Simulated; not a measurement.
# Se6Si2Tl2, a composed functional: a self-consistent calculation at fixed positions

Program: an electronic-structure code (development build), plane waves with its own PAW datasets. The cell is a known structure type with other elements put in, then strained and with its atoms displaced. It was generated, and needn't be a real material.

## Input

Lengths are in Å, energies in eV and positions fractional. Keys for the starting density, mixing and convergence are left out.

```yaml
crystal:
  lattice:
    - [-3.119073, -0.312095, 6.365126]
    - [6.528213, 0.085021, -0.101305]
    - [1.788051, 5.915184, 2.874963]
  atoms:
    - { symbol: Se, position: [0.069424, 0.094979, 0.869724] }
    - { symbol: Se, position: [0.966343, 0.506216, 0.117025] }
    - { symbol: Si, position: [0.698214, 0.809339, 0.0669] }
    - { symbol: Si, position: [0.790977, 0.345146, 0.962574] }
    - { symbol: Se, position: [0.560665, 0.971023, 0.129137] }
    - { symbol: Se, position: [0.625706, 0.585984, 0.906713] }
    - { symbol: Se, position: [0.679984, 0.589302, 0.352495] }
    - { symbol: Se, position: [0.057632, 0.411515, 0.660476] }
    - { symbol: Tl, position: [0.155792, 0.111037, 0.355791] }
    - { symbol: Tl, position: [0.505283, 0.970886, 0.63049] }
kpoints:
  mp_grid: { grid: [3, 4, 3], shift: [0.5, 0.0, 0.5] }
magnetization:
  spin_polarized: false
scf:
  occupations: { method: fermi_dirac }
  lower_state_search: "off"
hamiltonian:
  pseudopotentials: { kind: paw }
  xc: { exchange: rpw86, correlation: pbe }
basis:
  ecutwfc: 420
```

## Result

- Free energy: -57358.5861 eV per cell, -5735.8586 eV per atom (its zero depends on the PAW datasets)
- Energy extrapolated to zero smearing: -57358.5580 eV per cell
- Valence electrons: 130
- k-points at the start of the run: 19
- Spin: not polarised

Electrons near each atom are the smooth valence density's integral over a sphere (radii in Å: Se 1.40, Si 1.40, Tl 1.40). The spheres may overlap, only waves up to 11 Å⁻¹ are summed, and the values aren't ionic charges.

| Atom | Electrons |
|---|---|
| Se 1 | 15.32 |
| Se 2 | 15.43 |
| Si 3 | 5.84 |
| Si 4 | 4.80 |
| Se 5 | 15.91 |
| Se 6 | 15.45 |
| Se 7 | 15.33 |
| Se 8 | 15.24 |
| Tl 9 | 11.13 |
| Tl 10 | 11.13 |

Long-wave Fourier components of the smooth valence density, as its integral over the cell times exp(-iG·r), in electrons:

| h k l | d, Å | Re | Im |
|---|---|---|---|
| 0 0 1 | 6.011 | 17.4 | -2.17 |
| 1 0 0 | 5.785 | 5.97 | 17.1 |
| 1 -1 0 | 5.773 | 4.84 | 6.64 |
| 1 0 1 | 5.394 | 14.1 | 22.9 |
| 0 1 0 | 5.266 | -7.00 | -1.88 |
| 0 1 1 | 5.207 | 8.97 | 6.26 |
| 1 -1 -1 | 4.303 | 14.1 | -2.02 |
| 1 -1 1 | 4.037 | -13.5 | 3.53 |
| 1 1 1 | 3.546 | 3.75 | 6.05 |
| 1 0 -1 | 3.519 | -9.81 | 3.11 |
| 2 -1 0 | 3.457 | 8.48 | 5.11 |
| 0 1 -1 | 3.322 | -9.61 | 2.87 |
| 2 -1 1 | 3.299 | -24.2 | -4.87 |
| 0 1 2 | 3.278 | -2.00 | 1.76 |

This state isn't known to be the ground state.
